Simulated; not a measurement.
# CdTiO3Ge2F6, PBE: a self-consistent calculation at fixed positions

Program: an electronic-structure code (development build), plane waves with its own PAW datasets. The cell is a stack of two films. It was generated, and needn't be a real material.

## Input

Lengths are in Å, energies in eV and positions fractional. Keys for the starting density, mixing and convergence are left out.

```yaml
crystal:
  lattice:
    - [6.089039, 0.020135, -0.024243]
    - [0.013213, 3.966779, -0.010482]
    - [-0.029274, -0.019288, 7.338786]
  atoms:
    - { symbol: Cd, position: [0.184719, 0.787263, 0.102038] }
    - { symbol: Ti, position: [0.693239, 0.265654, 0.080818] }
    - { symbol: O, position: [0.962337, 0.823984, 0.231183] }
    - { symbol: O, position: [0.192232, 0.278123, 0.076396] }
    - { symbol: O, position: [0.477587, 0.756492, 0.216933] }
    - { symbol: Ge, position: [0.082213, 0.850188, 0.76556] }
    - { symbol: Ge, position: [0.578822, 0.695172, 0.401156] }
    - { symbol: F, position: [0.07433, 0.276004, 0.669594] }
    - { symbol: F, position: [0.595094, 0.442183, 0.633414] }
    - { symbol: F, position: [0.244029, 0.810123, 0.534319] }
    - { symbol: F, position: [0.893196, 0.786562, 0.538508] }
    - { symbol: F, position: [0.371168, 0.00678, 0.882427] }
    - { symbol: F, position: [0.740297, 0.986458, 0.893092] }
kpoints:
  mp_grid: { grid: [3, 5, 3], shift: [0.0, 0.5, 0.5] }
magnetization:
  spin_polarized: false
scf:
  occupations: { method: fermi_dirac }
  lower_state_search: "off"
hamiltonian:
  pseudopotentials: { kind: paw }
  xc: pbe
basis:
  ecutwfc: 420
```

## Result

- Free energy: -25882.5841 eV per cell, -1990.9680 eV per atom (its zero depends on the PAW datasets)
- Energy extrapolated to zero smearing: -25882.4576 eV per cell
- Valence electrons: 120
- k-points at the start of the run: 23
- Spin: not polarised

Electrons near each atom are the smooth valence density's integral over a sphere (radii in Å: Cd 1.40, Ti 1.40, O 0.95, Ge 1.40, F 0.96). The spheres may overlap, only waves up to 11 Å⁻¹ are summed, and the values aren't ionic charges.

| Atom | Electrons |
|---|---|
| Cd 1 | 20.25 |
| Ti 2 | 10.75 |
| O 3 | 5.71 |
| O 4 | 5.59 |
| O 5 | 6.01 |
| Ge 6 | 13.26 |
| Ge 7 | 14.19 |
| F 8 | 6.71 |
| F 9 | 6.60 |
| F 10 | 6.67 |
| F 11 | 6.65 |
| F 12 | 6.70 |
| F 13 | 6.70 |

Long-wave Fourier components of the smooth valence density, as its integral over the cell times exp(-iG·r), in electrons:

| h k l | d, Å | Re | Im |
|---|---|---|---|
| 0 0 1 | 7.338 | 11.0 | -1.98 |
| 1 0 0 | 6.089 | 6.47 | -11.9 |
| 1 0 -1 | 4.704 | 3.42 | -22.7 |
| 1 0 1 | 4.668 | 6.58 | 0.25 |
| 0 1 0 | 3.967 | 16.2 | 33.7 |
| 0 0 2 | 3.669 | 3.86 | -21.1 |
| 0 1 -1 | 3.497 | 1.91 | -19.3 |
| 0 1 1 | 3.482 | 27.4 | -3.72 |
| 1 1 0 | 3.334 | 26.0 | -3.24 |
| 1 -1 0 | 3.314 | -2.82 | -15.2 |
| 1 0 -2 | 3.154 | 5.67 | 18.9 |
| 1 0 2 | 3.132 | -22.4 | -12.6 |
| 1 1 -1 | 3.045 | 11.1 | 14.8 |
| 2 0 0 | 3.044 | -4.21 | -30.2 |

This state isn't known to be the ground state.
